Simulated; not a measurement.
# Zn3Ti, PBE with spin-orbit coupling: a self-consistent calculation at fixed positions

Program: an electronic-structure code (development build), plane waves with its own PAW datasets. The cell is strained, with displaced atoms. It was generated, and needn't be a real material.

## Input

Lengths are in Å, energies in eV and positions fractional. Keys for the starting density, mixing and convergence are left out.

```yaml
crystal:
  lattice:
    - [4.017628, 0.007006, -0.008913]
    - [0.007006, 3.909129, 0.027513]
    - [-0.008913, 0.027513, 3.769021]
  atoms:
    - { symbol: Zn, position: [0.060259, 0.573009, 0.458131] }
    - { symbol: Zn, position: [0.503515, 0.045002, 0.541478] }
    - { symbol: Zn, position: [0.4906, 0.416769, 0.968146] }
    - { symbol: Ti, position: [0.038742, 0.032929, 0.030334], spin: 1, spin_axis: [-0.00236, 0.0073, 0.99997] }
kpoints:
  mp_grid: { grid: [5, 5, 5], shift: [0.0, 0.5, 0.5] }
magnetization:
  noncollinear: true
  spin_orbit: true
scf:
  occupations: { method: fermi_dirac }
hamiltonian:
  pseudopotentials: { kind: paw_fr }
  xc: pbe
basis:
  ecutwfc: 420
```

## Result

- Free energy: -12456.5380 eV per cell, -3114.1345 eV per atom (its zero depends on the PAW datasets)
- Energy extrapolated to zero smearing: -12456.4940 eV per cell
- Valence electrons: 48
- k-points at the start of the run: 125
- Spin: spinor wavefunctions, with every site's spin moment under 0.01 μB

Electrons near each atom are the smooth valence density's integral over a sphere (radii in Å: Zn 1.40, Ti 1.40). The spheres may overlap, only waves up to 11 Å⁻¹ are summed, and the values aren't ionic charges.

| Atom | Electrons |
|---|---|
| Zn 1 | 11.54 |
| Zn 2 | 11.65 |
| Zn 3 | 11.69 |
| Ti 4 | 11.02 |

Long-wave Fourier components of the smooth valence density, as its integral over the cell times exp(-iG·r), in electrons:

| h k l | d, Å | Re | Im |
|---|---|---|---|
| 1 0 0 | 4.018 | -1.70 | -6.10 |
| 0 1 0 | 3.909 | 0.90 | -5.04 |
| 0 0 1 | 3.769 | -0.58 | 0.22 |
| 1 1 0 | 2.807 | -0.25 | 9.95 |
| 1 -1 0 | 2.797 | -1.82 | -6.65 |
| 1 0 -1 | 2.755 | 0.17 | 7.48 |
| 1 0 1 | 2.742 | -1.92 | -6.24 |
| 0 1 1 | 2.733 | 1.23 | -5.32 |
| 0 1 -1 | 2.694 | -2.92 | -7.72 |
| 1 -1 -1 | 2.260 | 23.9 | -1.23 |
| 1 1 1 | 2.259 | 21.1 | -5.91 |
| 1 1 -1 | 2.243 | 21.8 | -5.29 |
| 1 -1 1 | 2.232 | 25.4 | -0.69 |
| 2 0 0 | 2.009 | 21.5 | -6.18 |

This state isn't known to be the ground state.
